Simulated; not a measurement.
# Si2Cu4Se8Cd2, PBE: a self-consistent calculation at fixed positions

Program: an electronic-structure code (development build), plane waves with its own PAW datasets. The cell is a known structure type with other elements put in, at an estimated volume. It was generated, and needn't be a real material.

## Input

Lengths are in Å, energies in eV and positions fractional. Keys for the starting density, mixing and convergence are left out.

```yaml
crystal:
  lattice:
    - [7.847288, 0.0, 0.0]
    - [0.0, 6.690846, 0.0]
    - [0.0, 0.0, 6.453362]
  atoms:
    - { symbol: Si, position: [0.0, 0.6667, 0.375] }
    - { symbol: Si, position: [0.5, 0.3333, 0.875] }
    - { symbol: Cu, position: [0.25, 0.1667, 0.375] }
    - { symbol: Cu, position: [0.25, 0.8333, 0.875] }
    - { symbol: Cu, position: [0.75, 0.1667, 0.375] }
    - { symbol: Cu, position: [0.75, 0.8333, 0.875] }
    - { symbol: Se, position: [0.0, 0.6667, 0.0] }
    - { symbol: Se, position: [0.5, 0.3333, 0.5] }
    - { symbol: Se, position: [0.25, 0.1667, 0.0] }
    - { symbol: Se, position: [0.25, 0.8333, 0.5] }
    - { symbol: Se, position: [0.75, 0.1667, 0.0] }
    - { symbol: Se, position: [0.75, 0.8333, 0.5] }
    - { symbol: Se, position: [0.0, 0.3333, 0.5] }
    - { symbol: Se, position: [0.5, 0.6667, 0.0] }
    - { symbol: Cd, position: [0.0, 0.3333, 0.875] }
    - { symbol: Cd, position: [0.5, 0.6667, 0.375] }
kpoints:
  mp_grid: { grid: [3, 3, 3], shift: [0.0, 0.0, 0.0] }
magnetization:
  spin_polarized: false
scf:
  occupations: { method: methfessel_paxton, width: 0.0454 }
  lower_state_search: "off"
hamiltonian:
  pseudopotentials: { kind: paw }
  xc: pbe
basis:
  ecutwfc: 420
```

## Result

- Free energy: -88036.9955 eV per cell, -5502.3122 eV per atom (its zero depends on the PAW datasets)
- Energy extrapolated to zero smearing: -88036.9955 eV per cell
- Valence electrons: 252
- k-points at the start of the run: 8
- Spin: not polarised

Electrons near each atom are the smooth valence density's integral over a sphere (radii in Å: Si 1.40, Cu 1.40, Se 1.40, Cd 1.40). The spheres may overlap, only waves up to 11 Å⁻¹ are summed, and the values aren't ionic charges.

| Atom | Electrons |
|---|---|
| Si 1 | 3.29 |
| Si 2 | 3.29 |
| Cu 3 | 18.69 |
| Cu 4 | 18.69 |
| Cu 5 | 18.69 |
| Cu 6 | 18.69 |
| Se 7 | 15.26 |
| Se 8 | 15.26 |
| Se 9 | 15.25 |
| Se 10 | 15.25 |
| Se 11 | 15.25 |
| Se 12 | 15.25 |
| Se 13 | 15.25 |
| Se 14 | 15.25 |
| Cd 15 | 19.18 |
| Cd 16 | 19.18 |

Long-wave Fourier components of the smooth valence density, as its integral over the cell times exp(-iG·r), in electrons:

| h k l | d, Å | Re | Im |
|---|---|---|---|
| 0 1 0 | 6.691 | 14.5 | 0.00 |
| 1 1 0 | 5.091 | 0.00 | -25.3 |
| 1 -1 0 | 5.091 | 0.00 | 25.3 |
| 1 0 1 | 4.984 | 20.6 | 20.6 |
| 1 0 -1 | 4.984 | 20.6 | -20.6 |
| 0 1 1 | 4.645 | -18.2 | 18.3 |
| 0 1 -1 | 4.645 | 18.2 | 18.3 |
| 1 1 1 | 3.997 | -9.84 | -9.77 |
| 1 1 -1 | 3.997 | -9.84 | 9.77 |
| 1 -1 1 | 3.997 | -9.84 | -9.77 |
| 1 -1 -1 | 3.997 | -9.84 | 9.77 |
| 2 0 0 | 3.924 | -30.0 | 0.00 |
| 2 1 0 | 3.385 | -93.2 | 0.00 |
| 2 -1 0 | 3.385 | -93.2 | 0.00 |

This state isn't known to be the ground state.
